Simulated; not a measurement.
# C6Mg4Zr3, a composed functional: a self-consistent calculation at fixed positions

Program: an electronic-structure code (development build), plane waves with its own PAW datasets. The cell is a known structure type with other elements put in, at an estimated volume. It was generated, and needn't be a real material.

## Input

Lengths are in Å, energies in eV and positions fractional. Keys for the starting density, mixing and convergence are left out.

```yaml
crystal:
  lattice:
    - [1.710569, 2.962781, 0.0]
    - [-1.710569, 2.962781, 0.0]
    - [0.0, -1.975191, 16.832772]
  atoms:
    - { symbol: C, position: [0.0, 0.0, 0.0] }
    - { symbol: Mg, position: [0.5362, 0.5362, 0.6086] }
    - { symbol: C, position: [0.3871, 0.3871, 0.1613] }
    - { symbol: Zr, position: [0.9173, 0.9173, 0.7519] }
    - { symbol: C, position: [0.2194, 0.2194, 0.6582] }
    - { symbol: Mg, position: [0.4474, 0.4474, 0.3422] }
    - { symbol: C, position: [0.6091, 0.6091, 0.8273] }
    - { symbol: C, position: [0.4976, 0.4976, 0.4928] }
    - { symbol: Mg, position: [0.0731, 0.0731, 0.2193] }
    - { symbol: C, position: [0.112, 0.112, 0.336] }
    - { symbol: Mg, position: [0.1545, 0.1545, 0.4635] }
    - { symbol: Zr, position: [0.3047, 0.3047, 0.9141] }
    - { symbol: Zr, position: [0.6925, 0.6925, 0.0775] }
kpoints:
  mp_grid: { grid: [6, 6, 1], shift: [0.0, 0.0, 0.5] }
magnetization:
  spin_polarized: false
scf:
  occupations: { method: gaussian, width: 0.0405 }
  lower_state_search: "off"
hamiltonian:
  pseudopotentials: { kind: paw }
  xc: { exchange: r2scan, correlation: pbesol }
basis:
  ecutwfc: 500
```

## Result

- Free energy: -21832.6690 eV per cell, -1679.4361 eV per atom (its zero depends on the PAW datasets)
- Energy extrapolated to zero smearing: -21832.6631 eV per cell
- Valence electrons: 100
- k-points at the start of the run: 13
- Spin: not polarised

Electrons near each atom are the smooth valence density's integral over a sphere (radii in Å: C 1.06, Mg 1.40, Zr 1.40). The spheres may overlap, only waves up to 11 Å⁻¹ are summed, and the values aren't ionic charges.

| Atom | Electrons |
|---|---|
| C 1 | 3.80 |
| Mg 2 | 9.73 |
| C 3 | 3.75 |
| Zr 4 | 10.03 |
| C 5 | 3.70 |
| Mg 6 | 9.88 |
| C 7 | 3.82 |
| C 8 | 3.71 |
| Mg 9 | 9.68 |
| C 10 | 3.88 |
| Mg 11 | 9.80 |
| Zr 12 | 9.99 |
| Zr 13 | 10.07 |

Long-wave Fourier components of the smooth valence density, as its integral over the cell times exp(-iG·r), in electrons:

| h k l | d, Å | Re | Im |
|---|---|---|---|
| 0 0 1 | 16.833 | -0.54 | -1.86 |
| 0 0 2 | 8.416 | -1.33 | 0.81 |
| 0 0 3 | 5.611 | 1.40 | -2.15 |
| 0 0 4 | 4.208 | -2.41 | 1.57 |
| 0 0 5 | 3.367 | -1.24 | -0.84 |
| 1 1 -1 | 2.958 | -3.57 | 10.9 |
| 0 1 0 | 2.958 | -3.56 | -10.9 |
| 1 0 0 | 2.958 | -3.56 | -10.9 |
| 1 1 0 | 2.943 | 11.7 | -9.45 |
| 0 1 -1 | 2.943 | 11.7 | 9.46 |
| 1 0 -1 | 2.943 | 11.7 | 9.46 |
| 0 1 1 | 2.884 | -2.25 | 4.94 |
| 1 0 1 | 2.884 | -2.25 | 4.94 |
| 1 1 -2 | 2.884 | -2.25 | -4.94 |

This state isn't known to be the ground state.
